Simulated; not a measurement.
# C2H5Cl, r2SCAN: a self-consistent calculation at fixed positions

Program: an electronic-structure code (development build), plane waves with its own PAW datasets. The system is an isolated atom, molecule or cluster in a periodic box.

## Input

Lengths are in Å, energies in eV and positions fractional. Keys for the starting density, mixing and convergence are left out.

```yaml
crystal:
  lattice:
    - [11.928759, 0.0, 0.0]
    - [0.0, 11.551924, 0.0]
    - [0.0, 0.0, 11.576188]
  atoms:
    - { symbol: C, position: [0.488208022, 0.544218302, 0.549499911] }
    - { symbol: C, position: [0.444687942, 0.458547214, 0.455297102] }
    - { symbol: H, position: [0.459028806, 0.512442374, 0.62519102] }
    - { symbol: H, position: [0.447325607, 0.624403758, 0.528884623] }
    - { symbol: Cl, position: [0.636269003, 0.560035339, 0.542447742] }
    - { symbol: H, position: [0.480761954, 0.375596242, 0.471072652] }
    - { symbol: H, position: [0.481591145, 0.488910682, 0.37480898] }
    - { symbol: H, position: [0.363730997, 0.440009107, 0.454200529] }
kpoints:
  mp_grid: { grid: [1, 1, 1], shift: [0.0, 0.0, 0.0] }
magnetization:
  spin_polarized: false
scf:
  occupations: { method: fixed }
  lower_state_search: "off"
hamiltonian:
  pseudopotentials: { kind: paw }
  xc: r2scan
basis:
  ecutwfc: 500
```

## Result

- Free energy: -1667.8473 eV per cell, -208.4809 eV per atom (its zero depends on the PAW datasets)
- Valence electrons: 20
- k-points at the start of the run: 1
- Spin: not polarised

Electrons near each atom are the smooth valence density's integral over a sphere (radii in Å: C 1.06, H 0.66, Cl 1.28). The spheres may overlap, only waves up to 11 Å⁻¹ are summed, and the values aren't ionic charges.

| Atom | Electrons |
|---|---|
| C 1 | 4.57 |
| C 2 | 4.75 |
| H 3 | 0.99 |
| H 4 | 0.91 |
| Cl 5 | 6.35 |
| H 6 | 0.92 |
| H 7 | 0.88 |
| H 8 | 1.01 |

Long-wave Fourier components of the smooth valence density, as its integral over the cell times exp(-iG·r), in electrons:

| h k l | d, Å | Re | Im |
|---|---|---|---|
| 1 0 0 | 11.929 | -16.3 | 2.10 |
| 0 0 1 | 11.576 | -18.0 | 1.59 |
| 0 1 0 | 11.552 | -17.8 | 2.20 |
| 1 0 1 | 8.307 | 12.9 | -3.01 |
| 1 0 -1 | 8.307 | 16.3 | -0.91 |
| 1 1 0 | 8.299 | 12.4 | -3.21 |
| 1 -1 0 | 8.299 | 16.7 | -0.39 |
| 0 1 1 | 8.177 | 14.4 | -3.39 |
| 0 1 -1 | 8.177 | 17.7 | -0.60 |
| 1 1 1 | 6.745 | -8.21 | 3.68 |
| 1 1 -1 | 6.745 | -13.8 | 2.25 |
| 1 -1 1 | 6.745 | -14.9 | 1.53 |
| 1 -1 -1 | 6.745 | -15.2 | -0.71 |
| 2 0 0 | 5.964 | 8.27 | -0.92 |

This state isn't known to be the ground state.
